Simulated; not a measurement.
# Ta6Au2, HSE06: a self-consistent calculation at fixed positions

Program: an electronic-structure code (development build), plane waves with its own PAW datasets. The cell is strained, with displaced atoms. It was generated, and needn't be a real material.

## Input

Lengths are in Å, energies in eV and positions fractional. Keys for the starting density, mixing and convergence are left out.

```yaml
crystal:
  lattice:
    - [5.203119, -0.028844, 0.156279]
    - [-0.028844, 5.233389, -0.043133]
    - [0.156279, -0.043133, 5.256281]
  atoms:
    - { symbol: Ta, position: [0.247029, 0.997575, 0.50198] }
    - { symbol: Ta, position: [0.502927, 0.753207, 0.988928] }
    - { symbol: Ta, position: [0.750771, 0.999094, 0.491067] }
    - { symbol: Ta, position: [0.498283, 0.24843, 0.001143] }
    - { symbol: Ta, position: [0.996754, 0.494232, 0.743225] }
    - { symbol: Ta, position: [0.990287, 0.498731, 0.253617] }
    - { symbol: Au, position: [0.997082, 0.995148, 0.997142] }
    - { symbol: Au, position: [0.496285, 0.493061, 0.499363] }
kpoints:
  mp_grid: { grid: [2, 2, 2], shift: [0, 0, 0] }
magnetization:
  spin_polarized: false
scf:
  occupations: { method: methfessel_paxton, width: 0.0152 }
hamiltonian:
  pseudopotentials: { kind: paw }
  xc: hse06
basis:
  ecutwfc: 420
```

## Result

The hybrid ran on the mesh above. Its free energy and density were then corrected to a 4×4×4 mesh, by adding the change that a PBE run showed between the two meshes.

- Free energy: -85901.0449 eV per cell, -10737.6306 eV per atom (its zero depends on the PAW datasets)
- Valence electrons: 116
- k-points at the start of the run: 8
- Spin: not polarised

Electrons near each atom are the smooth valence density's integral over a sphere (radii in Å: Ta 1.40, Au 1.40). The spheres may overlap, only waves up to 11 Å⁻¹ are summed, and the values aren't ionic charges.

| Atom | Electrons |
|---|---|
| Ta 1 | 11.26 |
| Ta 2 | 11.25 |
| Ta 3 | 11.28 |
| Ta 4 | 11.25 |
| Ta 5 | 11.25 |
| Ta 6 | 11.24 |
| Au 7 | 18.16 |
| Au 8 | 18.17 |

Long-wave Fourier components of the smooth valence density, as its integral over the cell times exp(-iG·r), in electrons:

| h k l | d, Å | Re | Im |
|---|---|---|---|
| 0 0 1 | 5.249 | -0.67 | 0.41 |
| 0 1 0 | 5.233 | 0.32 | -0.45 |
| 1 0 0 | 5.196 | 0.22 | 0.83 |
| 1 0 1 | 3.808 | 11.3 | 0.43 |
| 0 1 -1 | 3.736 | 12.3 | 0.88 |
| 1 -1 0 | 3.706 | 11.2 | -0.75 |
| 0 1 1 | 3.676 | 11.4 | 0.79 |
| 1 1 0 | 3.668 | 10.8 | 0.57 |
| 1 0 -1 | 3.587 | 9.45 | 0.80 |
| 1 -1 1 | 3.107 | -0.18 | 0.25 |
| 1 1 1 | 3.051 | 0.72 | -0.02 |
| 1 1 -1 | 2.964 | -1.03 | -0.31 |
| 1 -1 -1 | 2.954 | 0.83 | -0.06 |
| 0 0 2 | 2.624 | 31.6 | 1.40 |

This state isn't known to be the ground state.
